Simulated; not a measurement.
# SrNiO3, HSE06: a self-consistent calculation at fixed positions

Program: an electronic-structure code (development build), plane waves with its own PAW datasets. The cell is a known structure type with other elements put in, then strained and with its atoms displaced. It was generated, and needn't be a real material.

## Input

Lengths are in Å, energies in eV and positions fractional. Keys for the starting density, mixing and convergence are left out.

```yaml
crystal:
  lattice:
    - [3.839126, -0.114789, -0.048752]
    - [-0.114789, 3.875376, -0.011963]
    - [-0.048752, -0.011963, 3.972143]
  atoms:
    - { symbol: Sr, position: [0.968396, 0.958072, 0.060795], spin: 0.0 }
    - { symbol: Ni, position: [0.477062, 0.495809, 0.499345], spin: 2.0 }
    - { symbol: O, position: [0.525678, 0.535281, 0.988125], spin: 0.0 }
    - { symbol: O, position: [0.966823, 0.5121, 0.463103], spin: 0.0 }
    - { symbol: O, position: [0.484701, 0.030537, 0.508985], spin: 0.0 }
kpoints:
  mp_grid: { grid: [5, 5, 5], shift: [0, 0, 0] }
magnetization:
  spin_polarized: true
scf:
  occupations: { method: fermi_dirac }
hamiltonian:
  pseudopotentials: { kind: paw }
  xc: hse06
basis:
  ecutwfc: 420
```

## Result

- Free energy: -11085.4561 eV per cell, -2217.0912 eV per atom (its zero depends on the PAW datasets)
- Energy extrapolated to zero smearing: -11085.4406 eV per cell
- Valence electrons: 46
- k-points at the start of the run: 63
- Spin: collinear
- Total spin moment of the cell: about 0.0 μB

Electrons near each atom are the smooth valence density's integral over a sphere (radii in Å: Sr 1.40, Ni 1.38, O 0.95). The spheres may overlap, only waves up to 11 Å⁻¹ are summed, and the values aren't ionic charges. The spin moments are the program's own, from other spheres that don't overlap.

| Atom | Electrons | Spin moment, μB |
|---|---|---|
| Sr 1 | 8.15 | 0.01 |
| Ni 2 | 18.33 | 1.08 |
| O 3 | 5.62 | -0.35 |
| O 4 | 5.64 | -0.37 |
| O 5 | 5.64 | -0.37 |

Long-wave Fourier components of the smooth valence density, as its integral over the cell times exp(-iG·r), in electrons:

| h k l | d, Å | Re | Im |
|---|---|---|---|
| 0 0 1 | 3.971 | -14.1 | -2.87 |
| 0 1 0 | 3.870 | -13.9 | 1.71 |
| 1 0 0 | 3.833 | -13.8 | 0.46 |
| 1 -1 0 | 2.808 | 13.2 | -0.95 |
| 1 0 -1 | 2.793 | 12.1 | 5.92 |
| 0 1 -1 | 2.782 | 12.0 | 3.40 |
| 0 1 1 | 2.762 | 12.9 | 2.22 |
| 1 0 1 | 2.724 | 12.8 | -0.14 |
| 1 1 0 | 2.646 | 11.5 | 2.22 |
| 1 -1 -1 | 2.307 | 2.01 | 1.03 |
| 1 -1 1 | 2.279 | 1.39 | 0.33 |
| 1 1 -1 | 2.225 | 0.80 | -1.73 |
| 1 1 1 | 2.179 | 1.51 | -2.07 |
| 0 0 2 | 1.986 | 20.5 | -0.03 |

This state isn't known to be the ground state.
